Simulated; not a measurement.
# S4Na4K4, PBE: a self-consistent calculation at fixed positions

Program: an electronic-structure code (development build), plane waves with its own PAW datasets. The cell is a known structure type with other elements put in, then strained and with its atoms displaced. It was generated, and needn't be a real material.

## Input

Lengths are in Å, energies in eV and positions fractional. Keys for the starting density, mixing and convergence are left out.

```yaml
crystal:
  lattice:
    - [7.912226, -0.005082, -0.006093]
    - [-0.003036, 4.731893, -0.001273]
    - [-0.006537, -0.002286, 8.493816]
  atoms:
    - { symbol: S, position: [0.224287, 0.265467, 0.399279] }
    - { symbol: S, position: [0.266865, 0.686487, 0.874681] }
    - { symbol: S, position: [0.757792, 0.192025, 0.142659] }
    - { symbol: S, position: [0.819767, 0.72239, 0.633384] }
    - { symbol: Na, position: [0.336934, 0.258453, 0.068244] }
    - { symbol: Na, position: [0.13975, 0.733651, 0.563705] }
    - { symbol: Na, position: [0.836561, 0.269901, 0.444251] }
    - { symbol: Na, position: [0.633059, 0.690043, 0.968393] }
    - { symbol: K, position: [0.44928, 0.225321, 0.634583] }
    - { symbol: K, position: [0.95107, 0.642875, 0.202221] }
    - { symbol: K, position: [0.020452, 0.224252, 0.808626] }
    - { symbol: K, position: [0.565492, 0.7258, 0.293164] }
kpoints:
  mp_grid: { grid: [3, 4, 2], shift: [0.5, 0.5, 0.5] }
magnetization:
  spin_polarized: false
scf:
  occupations: { method: fermi_dirac }
  lower_state_search: "off"
hamiltonian:
  pseudopotentials: { kind: paw }
  xc: pbe
basis:
  ecutwfc: 420
```

## Result

- Free energy: -15715.8944 eV per cell, -1309.6579 eV per atom (its zero depends on the PAW datasets)
- Energy extrapolated to zero smearing: -15715.8944 eV per cell
- Valence electrons: 96
- k-points at the start of the run: 12
- Spin: not polarised

Electrons near each atom are the smooth valence density's integral over a sphere (radii in Å: S 1.32, Na 1.40, K 1.40). The spheres may overlap, only waves up to 11 Å⁻¹ are summed, and the values aren't ionic charges.

| Atom | Electrons |
|---|---|
| S 1 | 5.29 |
| S 2 | 5.26 |
| S 3 | 5.34 |
| S 4 | 5.26 |
| Na 5 | 8.26 |
| Na 6 | 8.39 |
| Na 7 | 8.36 |
| Na 8 | 8.24 |
| K 9 | 7.90 |
| K 10 | 7.93 |
| K 11 | 7.87 |
| K 12 | 7.87 |

Long-wave Fourier components of the smooth valence density, as the integral over the cell of the density times exp(-iG·r), in electrons:

| h k l | d, Å | Re | Im |
|---|---|---|---|
| 0 0 1 | 8.494 | -2.87 | -2.88 |
| 1 0 0 | 7.912 | 3.39 | 1.38 |
| 1 0 -1 | 5.794 | -18.3 | -2.68 |
| 1 0 1 | 5.785 | 0.53 | 3.60 |
| 0 1 0 | 4.732 | -9.50 | -2.04 |
| 0 0 2 | 4.247 | 6.09 | -5.75 |
| 0 1 -1 | 4.135 | -2.25 | -0.72 |
| 0 1 1 | 4.133 | -1.82 | 6.12 |
| 1 -1 0 | 4.063 | 4.43 | -0.41 |
| 1 1 0 | 4.059 | -8.08 | -1.69 |
| 2 0 0 | 3.956 | -2.86 | 2.69 |
| 1 0 -2 | 3.744 | -2.73 | -5.39 |
| 1 0 2 | 3.740 | -6.40 | -1.24 |
| 1 -1 -1 | 3.666 | 11.9 | 5.67 |

This state isn't known to be the ground state.
